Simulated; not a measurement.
# SmSe, r2SCAN: a self-consistent calculation at fixed positions

Program: an electronic-structure code (development build), plane waves with its own PAW datasets. The cell is a known structure type with other elements put in, at an estimated volume. It was generated, and needn't be a real material.

## Input

Lengths are in Å, energies in eV and positions fractional. Keys for the starting density, mixing and convergence are left out.

```yaml
crystal:
  lattice:
    - [0.0, 2.865653, 2.865653]
    - [2.865653, 0.0, 2.865653]
    - [2.865653, 2.865653, 0.0]
  atoms:
    - { symbol: Sm, position: [0.0, 0.0, 0.0] }
    - { symbol: Se, position: [0.5, 0.5, 0.5] }
kpoints:
  mp_grid: { grid: [5, 5, 5], shift: [0.0, 0.0, 0.0] }
magnetization:
  spin_polarized: false
scf:
  occupations: { method: methfessel_paxton, width: 0.0961 }
  lower_state_search: "off"
hamiltonian:
  pseudopotentials: { kind: paw }
  xc: r2scan
basis:
  ecutwfc: 500
```

## Result

- Free energy: -13735.4715 eV per cell, -6867.7358 eV per atom (its zero depends on the PAW datasets)
- Energy extrapolated to zero smearing: -13735.4708 eV per cell
- Valence electrons: 32
- k-points at the start of the run: 10
- Spin: not polarised

Electrons near each atom are the smooth valence density's integral over a sphere (radii in Å: Sm 1.40, Se 1.40). The spheres may overlap, only waves up to 11 Å⁻¹ are summed, and the values aren't ionic charges.

| Atom | Electrons |
|---|---|
| Sm 1 | 13.80 |
| Se 2 | 15.34 |

Long-wave Fourier components of the smooth valence density, as its integral over the cell times exp(-iG·r), in electrons:

| h k l | d, Å | Re | Im |
|---|---|---|---|
| 0 0 1 | 3.309 | -2.11 | 0.00 |
| 0 1 0 | 3.309 | -2.11 | 0.00 |
| 1 0 0 | 3.309 | -2.11 | 0.00 |
| 1 1 1 | 3.309 | -2.11 | 0.00 |
| 0 1 1 | 2.866 | 19.0 | 0.00 |
| 1 0 1 | 2.866 | 19.0 | 0.00 |
| 1 1 0 | 2.866 | 19.0 | 0.00 |
| 0 1 -1 | 2.026 | 13.1 | 0.00 |
| 1 0 -1 | 2.026 | 13.1 | 0.00 |
| 1 1 2 | 2.026 | 13.1 | 0.00 |
| 1 -1 0 | 2.026 | 13.1 | 0.00 |
| 1 2 1 | 2.026 | 13.1 | 0.00 |
| 2 1 1 | 2.026 | 13.1 | 0.00 |
| 0 1 2 | 1.728 | -2.76 | 0.00 |

A later search on this cell and these settings reached a state 75 meV per atom lower, so the state above isn't the ground state.
